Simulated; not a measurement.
# N2Pr2I2, HSE06: a self-consistent calculation at fixed positions

Program: an electronic-structure code (development build), plane waves with its own PAW datasets. The cell is a known structure type with other elements put in, at an estimated volume. It was generated, and needn't be a real material.

## Input

Lengths are in Å, energies in eV and positions fractional. Keys for the starting density, mixing and convergence are left out.

```yaml
crystal:
  lattice:
    - [4.232829, 0.0, 0.0]
    - [0.0, 3.775284, 0.0]
    - [0.0, 0.0, 9.618113]
  atoms:
    - { symbol: "N", position: [0.0, 0.0, 0.97] }
    - { symbol: "N", position: [0.5, 0.5, 0.03] }
    - { symbol: Pr, position: [0.0, 0.5, 0.08], spin: 2.0 }
    - { symbol: Pr, position: [0.5, 0.0, 0.92], spin: -2.0 }
    - { symbol: I, position: [0.0, 0.0, 0.315] }
    - { symbol: I, position: [0.5, 0.5, 0.685] }
kpoints:
  mp_grid: { grid: [4, 5, 2], shift: [0, 0, 0] }
magnetization:
  spin_polarized: true
scf:
  occupations: { method: fermi_dirac }
hamiltonian:
  pseudopotentials: { kind: paw }
  xc: hse06
basis:
  ecutwfc: 420
```

## Result

- Free energy: -29682.8836 eV per cell, -4947.1473 eV per atom (its zero depends on the PAW datasets)
- Energy extrapolated to zero smearing: -29682.8835 eV per cell
- Valence electrons: 70
- k-points at the start of the run: 18
- Spin: collinear
- Total spin moment of the cell: about 0.0 μB

Electrons near each atom are the smooth valence density's integral over a sphere (radii in Å: N 1.02, Pr 1.40, I 1.40). The spheres may overlap, only waves up to 11 Å⁻¹ are summed, and the values aren't ionic charges. The spin moments are the program's own, from other spheres that don't overlap.

| Atom | Electrons | Spin moment, μB |
|---|---|---|
| N 1 | 5.14 | 0.00 |
| N 2 | 5.14 | 0.00 |
| Pr 3 | 10.91 | 1.07 |
| Pr 4 | 10.91 | -1.07 |
| I 5 | 15.19 | -0.04 |
| I 6 | 15.19 | 0.04 |

Long-wave Fourier components of the smooth valence density, as its integral over the cell times exp(-iG·r), in electrons:

| h k l | d, Å | Re | Im |
|---|---|---|---|
| 0 0 1 | 9.618 | 17.4 | 0.00 |
| 0 0 2 | 4.809 | -0.85 | 0.00 |
| 1 0 1 | 3.874 | 0.00 | -28.1 |
| 1 0 -1 | 3.874 | 0.00 | 28.1 |
| 0 1 1 | 3.514 | 0.00 | -13.1 |
| 0 1 -1 | 3.514 | 0.00 | 13.1 |
| 0 0 3 | 3.206 | 27.2 | 0.00 |
| 1 0 2 | 3.177 | 0.00 | 7.96 |
| 1 0 -2 | 3.177 | 0.00 | -7.96 |
| 0 1 2 | 2.970 | 0.00 | 26.3 |
| 0 1 -2 | 2.970 | 0.00 | -26.3 |
| 1 1 0 | 2.817 | 15.9 | 0.00 |
| 1 -1 0 | 2.817 | 15.9 | 0.00 |
| 1 1 1 | 2.704 | -9.07 | 0.00 |

This state isn't known to be the ground state. A hybrid can settle in a wrong state on a partly filled d or f shell, so these values are doubtful.
